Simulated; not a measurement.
# Ba4Bi4Zn2, r2SCAN: a self-consistent calculation at fixed positions

Program: an electronic-structure code (development build), plane waves with its own PAW datasets. The cell is strained, with displaced atoms. It was generated, and needn't be a real material.

## Input

Lengths are in Å, energies in eV and positions fractional. Keys for the starting density, mixing and convergence are left out.

```yaml
crystal:
  lattice:
    - [0.209114, 0.126738, 7.121061]
    - [7.177707, -3.510483, 3.706737]
    - [7.115693, 3.799937, -3.284172]
  atoms:
    - { symbol: Ba, position: [0.365723, 0.006382, 0.704824], spin: 0.1 }
    - { symbol: Ba, position: [0.691692, 0.92338, 0.328849], spin: 0.1 }
    - { symbol: Ba, position: [0.230767, 0.620354, 0.047753], spin: 0.1 }
    - { symbol: Ba, position: [0.722095, 0.408425, 0.8695], spin: 0.1 }
    - { symbol: Bi, position: [0.286576, 0.800028, 0.470413], spin: 0.1 }
    - { symbol: Bi, position: [0.769309, 0.167589, 0.580753], spin: 0.1 }
    - { symbol: Bi, position: [0.161419, 0.446255, 0.795905], spin: 0.1 }
    - { symbol: Bi, position: [0.876871, 0.552752, 0.217706], spin: 0.1 }
    - { symbol: Zn, position: [0.282664, 0.503248, 0.502245], spin: 0.1 }
    - { symbol: Zn, position: [0.663837, 0.503251, 0.48003], spin: 0.1 }
kpoints:
  mp_grid: { grid: [4, 3, 3], shift: [0.0, 0.0, 0.5] }
magnetization:
  spin_polarized: true
scf:
  occupations: { method: fermi_dirac, width: 0.022 }
hamiltonian:
  pseudopotentials: { kind: paw }
  xc: r2scan
basis:
  ecutwfc: 500
total_charge: 1.0
```

## Result

- Free energy: -80167.5686 eV per cell, -8016.7569 eV per atom (its zero depends on the PAW datasets)
- Energy extrapolated to zero smearing: -80167.5656 eV per cell
- Valence electrons: 123
- k-points at the start of the run: 19
- Spin: collinear, with every site's spin moment under 0.01 μB

Electrons near each atom are the smooth valence density's integral over a sphere (radii in Å: Ba 1.40, Bi 1.40, Zn 1.40). The spheres may overlap, only waves up to 11 Å⁻¹ are summed, and the values aren't ionic charges.

| Atom | Electrons |
|---|---|
| Ba 1 | 7.33 |
| Ba 2 | 7.32 |
| Ba 3 | 7.36 |
| Ba 4 | 7.43 |
| Bi 5 | 13.09 |
| Bi 6 | 13.00 |
| Bi 7 | 12.95 |
| Bi 8 | 12.92 |
| Zn 9 | 11.24 |
| Zn 10 | 11.29 |

Long-wave Fourier components of the smooth valence density, as its integral over the cell times exp(-iG·r), in electrons:

| h k l | d, Å | Re | Im |
|---|---|---|---|
| 0 1 1 | 7.133 | 15.5 | -0.39 |
| 0 0 1 | 6.696 | -33.1 | 6.40 |
| 1 1 0 | 6.515 | 7.83 | 2.16 |
| 0 1 0 | 6.488 | -33.6 | 5.64 |
| 1 0 -1 | 6.221 | -0.23 | 1.64 |
| 1 0 0 | 5.224 | -0.87 | -1.60 |
| 1 1 -1 | 5.052 | -18.0 | -3.55 |
| 1 1 1 | 4.362 | -24.5 | 8.53 |
| 1 2 0 | 4.152 | 10.3 | -4.90 |
| 1 0 -2 | 4.094 | -18.9 | -4.76 |
| 1 -1 -1 | 4.082 | 14.6 | -1.98 |
| 0 1 2 | 4.077 | -11.1 | -1.31 |
| 1 2 1 | 4.063 | 5.29 | 0.44 |
| 0 2 1 | 3.937 | -11.2 | 1.08 |

This state isn't known to be the ground state.
